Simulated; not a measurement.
# Re4Se8SiH, r2SCAN: a self-consistent calculation at fixed positions

Program: an electronic-structure code (development build), plane waves with its own PAW datasets. The cell is a crystal's, with a point defect. It was generated, and needn't be a real material.

## Input

Lengths are in Å, energies in eV and positions fractional. Keys for the starting density, mixing and convergence are left out.

```yaml
crystal:
  lattice:
    - [3.542257, 2.073535, 5.898883]
    - [-3.806716, 2.215519, 6.012227]
    - [-0.009268, -4.167575, 5.911993]
  atoms:
    - { symbol: Re, position: [0.398853, 0.398848, 0.361998] }
    - { symbol: Re, position: [0.396852, 0.799464, 0.415945] }
    - { symbol: Re, position: [0.380706, 0.3926, 0.831035] }
    - { symbol: Re, position: [0.807922, 0.388046, 0.423028] }
    - { symbol: Se, position: [0.613873, 0.596158, 0.659118] }
    - { symbol: Se, position: [0.62038, 0.115299, 0.635782] }
    - { symbol: Se, position: [0.649752, 0.638652, 0.090852] }
    - { symbol: Se, position: [0.075777, 0.657139, 0.667164] }
    - { symbol: Se, position: [0.048295, 0.147997, 0.193518] }
    - { symbol: Se, position: [0.091817, 0.573184, 0.133806] }
    - { symbol: Se, position: [0.136612, 0.118692, 0.595463] }
    - { symbol: Se, position: [0.596582, 0.127608, 0.124159] }
    - { symbol: Si, position: [0.981546, 0.042635, 0.996496] }
    - { symbol: H, position: [0.424712, 0.934292, 0.920101] }
kpoints:
  mp_grid: { grid: [3, 3, 3], shift: [0.0, 0.5, 0.5] }
magnetization:
  spin_polarized: false
scf:
  occupations: { method: fermi_dirac }
  lower_state_search: "off"
hamiltonian:
  pseudopotentials: { kind: paw }
  xc: r2scan
basis:
  ecutwfc: 500
```

## Result

- Free energy: -87999.8587 eV per cell, -6285.7042 eV per atom (its zero depends on the PAW datasets)
- Energy extrapolated to zero smearing: -87999.7046 eV per cell
- Valence electrons: 193
- k-points at the start of the run: 14
- Spin: not polarised

Electrons near each atom are the smooth valence density's integral over a sphere (radii in Å: Re 1.40, Se 1.40, Si 1.40, H 0.66). The spheres may overlap, only waves up to 11 Å⁻¹ are summed, and the values aren't ionic charges.

| Atom | Electrons |
|---|---|
| Re 1 | 13.33 |
| Re 2 | 13.62 |
| Re 3 | 13.81 |
| Re 4 | 14.01 |
| Se 5 | 15.65 |
| Se 6 | 15.26 |
| Se 7 | 15.10 |
| Se 8 | 15.12 |
| Se 9 | 15.26 |
| Se 10 | 15.18 |
| Se 11 | 15.14 |
| Se 12 | 15.20 |
| Si 13 | 3.40 |
| H 14 | 0.54 |

Long-wave Fourier components of the smooth valence density, as its integral over the cell times exp(-iG·r), in electrons:

| h k l | d, Å | Re | Im |
|---|---|---|---|
| 0 1 0 | 6.134 | -24.6 | -15.6 |
| 1 1 1 | 5.939 | -31.5 | 22.1 |
| 0 0 1 | 5.923 | -19.9 | -8.93 |
| 1 0 0 | 5.856 | -16.7 | -2.60 |
| 1 1 0 | 5.179 | 7.55 | -1.01 |
| 0 1 1 | 5.160 | -9.87 | 2.40 |
| 1 0 1 | 5.146 | 6.51 | -1.11 |
| 1 2 1 | 3.724 | 7.06 | -14.4 |
| 0 1 -1 | 3.711 | 5.38 | 4.42 |
| 1 -1 0 | 3.671 | 3.02 | -0.76 |
| 1 1 2 | 3.617 | 2.58 | -4.27 |
| 2 1 1 | 3.593 | 1.65 | -4.53 |
| 1 0 -1 | 3.590 | 0.98 | 11.6 |
| 1 2 0 | 3.186 | 14.6 | -14.4 |

This state isn't known to be the ground state.
